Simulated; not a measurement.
# Ba2O6NH3, r2SCAN: a self-consistent calculation at fixed positions

Program: an electronic-structure code (development build), plane waves with its own PAW datasets. The cell is strained, with displaced atoms. It was generated, and needn't be a real material.

## Input

Lengths are in Å, energies in eV and positions fractional. Keys for the starting density, mixing and convergence are left out.

```yaml
crystal:
  lattice:
    - [3.388022, 5.875556, -0.000748]
    - [-3.392597, 5.878198, 0.013362]
    - [-0.007769, 0.00401, 3.73576]
  atoms:
    - { symbol: Ba, position: [0.327059, 0.334432, 0.987169] }
    - { symbol: Ba, position: [0.663482, 0.666661, 0.008284] }
    - { symbol: O, position: [0.180235, 0.995077, 0.986261] }
    - { symbol: O, position: [0.996125, 0.825533, 0.981273] }
    - { symbol: O, position: [0.821144, 0.171195, 0.998557] }
    - { symbol: "N", position: [0.985288, 0.036094, 0.98349] }
    - { symbol: O, position: [0.453383, 0.547192, 0.500957] }
    - { symbol: O, position: [0.557992, 0.997012, 0.504718] }
    - { symbol: O, position: [0.994445, 0.456445, 0.490418] }
    - { symbol: H, position: [0.322994, 0.683935, 0.509318] }
    - { symbol: H, position: [0.682408, 0.00633, 0.49944] }
    - { symbol: H, position: [0.994958, 0.312648, 0.494076] }
kpoints:
  mp_grid: { grid: [3, 3, 5], shift: [0.5, 0.0, 0.0] }
magnetization:
  spin_polarized: false
scf:
  occupations: { method: gaussian, width: 0.0246 }
  lower_state_search: "off"
hamiltonian:
  pseudopotentials: { kind: paw }
  xc: r2scan
basis:
  ecutwfc: 500
```

## Result

- Free energy: -15773.9754 eV per cell, -1314.4979 eV per atom (its zero depends on the PAW datasets)
- Energy extrapolated to zero smearing: -15773.9754 eV per cell
- Valence electrons: 64
- k-points at the start of the run: 23
- Spin: not polarised

Electrons near each atom are the smooth valence density's integral over a sphere (radii in Å: Ba 1.40, O 0.95, N 1.02, H 0.66). The spheres may overlap, only waves up to 11 Å⁻¹ are summed, and the values aren't ionic charges.

| Atom | Electrons |
|---|---|
| Ba 1 | 7.39 |
| Ba 2 | 7.40 |
| O 3 | 6.12 |
| O 4 | 5.81 |
| O 5 | 6.60 |
| N 6 | 7.59 |
| O 7 | 5.93 |
| O 8 | 5.96 |
| O 9 | 5.85 |
| H 10 | 1.24 |
| H 11 | 1.34 |
| H 12 | 1.06 |

Long-wave Fourier components of the smooth valence density, as its integral over the cell times exp(-iG·r), in electrons:

| h k l | d, Å | Re | Im |
|---|---|---|---|
| 1 1 0 | 5.877 | 2.34 | -0.16 |
| 0 1 0 | 5.875 | 2.43 | -0.26 |
| 1 0 0 | 5.871 | 2.39 | 0.84 |
| 0 0 1 | 3.736 | 10.6 | 1.45 |
| 1 2 0 | 3.393 | 6.97 | 2.13 |
| 2 1 0 | 3.391 | 6.01 | -2.46 |
| 1 -1 0 | 3.390 | 6.83 | 3.65 |
| 0 1 1 | 3.159 | 12.2 | 0.68 |
| 1 1 1 | 3.156 | 11.3 | 0.55 |
| 1 0 -1 | 3.155 | 11.4 | -0.77 |
| 1 1 -1 | 3.150 | 12.6 | -1.28 |
| 1 0 1 | 3.148 | 12.8 | 0.28 |
| 0 1 -1 | 3.146 | 12.4 | -1.92 |
| 2 2 0 | 2.938 | 9.88 | -0.90 |

This state isn't known to be the ground state.
